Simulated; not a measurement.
# TmRu2Ge2, PBE: a self-consistent calculation at fixed positions

Program: an electronic-structure code (development build), plane waves with its own PAW datasets. The cell is a known structure type with other elements put in, then strained and with its atoms displaced. It was generated, and needn't be a real material.

## Input

Lengths are in Å, energies in eV and positions fractional. Keys for the starting density, mixing and convergence are left out.

```yaml
crystal:
  lattice:
    - [0.008907, 4.033335, 0.008656]
    - [4.041043, 0.008907, -0.004445]
    - [2.030515, 2.010331, -5.021678]
  atoms:
    - { symbol: Tm, position: [0.007064, 0.009331, 0.007032], spin: 2.0 }
    - { symbol: Ru, position: [0.760363, 0.249724, 0.503698], spin: 2.0 }
    - { symbol: Ru, position: [0.26169, 0.739732, 0.499315], spin: 2.0 }
    - { symbol: Ge, position: [0.365573, 0.375651, 0.236279], spin: 0.0 }
    - { symbol: Ge, position: [0.627932, 0.630637, 0.750152], spin: 0.0 }
kpoints:
  mp_grid: { grid: [5, 5, 4], shift: [0.5, 0.5, 0.0] }
magnetization:
  spin_polarized: true
scf:
  occupations: { method: cold, width: 0.0154 }
hamiltonian:
  pseudopotentials: { kind: paw }
  xc: pbe
basis:
  ecutwfc: 420
```

## Result

- Free energy: -33261.1323 eV per cell, -6652.2265 eV per atom (its zero depends on the PAW datasets)
- Energy extrapolated to zero smearing: -33261.1324 eV per cell
- Valence electrons: 83
- k-points at the start of the run: 51
- Spin: collinear
- Total spin moment of the cell: about 1.5 μB

Electrons near each atom are the smooth valence density's integral over a sphere (radii in Å: Tm 1.40, Ru 1.40, Ge 1.40). The spheres may overlap, only waves up to 11 Å⁻¹ are summed, and the values aren't ionic charges. The spin moments are the program's own, from other spheres that don't overlap.

| Atom | Electrons | Spin moment, μB |
|---|---|---|
| Tm 1 | 20.84 | 1.43 |
| Ru 2 | 15.51 | 0.03 |
| Ru 3 | 15.49 | 0.03 |
| Ge 4 | 13.63 | 0.00 |
| Ge 5 | 13.73 | 0.00 |

Long-wave Fourier components of the smooth valence density, as its integral over the cell times exp(-iG·r), in electrons:

| h k l | d, Å | Re | Im |
|---|---|---|---|
| 0 0 1 | 5.024 | -5.97 | -0.57 |
| 0 1 1 | 3.752 | 2.37 | -2.16 |
| 1 0 0 | 3.748 | 2.80 | -1.08 |
| 0 1 0 | 3.746 | 1.79 | -0.77 |
| 1 0 1 | 3.737 | 0.82 | -2.58 |
| 1 1 1 | 2.861 | 15.4 | -0.58 |
| 1 -1 0 | 2.848 | 15.7 | 2.88 |
| 1 0 -1 | 2.582 | 27.0 | -0.30 |
| 0 1 2 | 2.582 | 24.3 | -1.38 |
| 0 1 -1 | 2.576 | 26.6 | -0.95 |
| 1 0 2 | 2.571 | 25.2 | -0.78 |
| 0 0 2 | 2.512 | 12.6 | -3.02 |
| 1 1 0 | 2.488 | 28.7 | -2.02 |
| 1 1 2 | 2.485 | 31.8 | -3.31 |

This state isn't known to be the ground state. An open f shell has many self-consistent states, and a run often ends in a higher one.
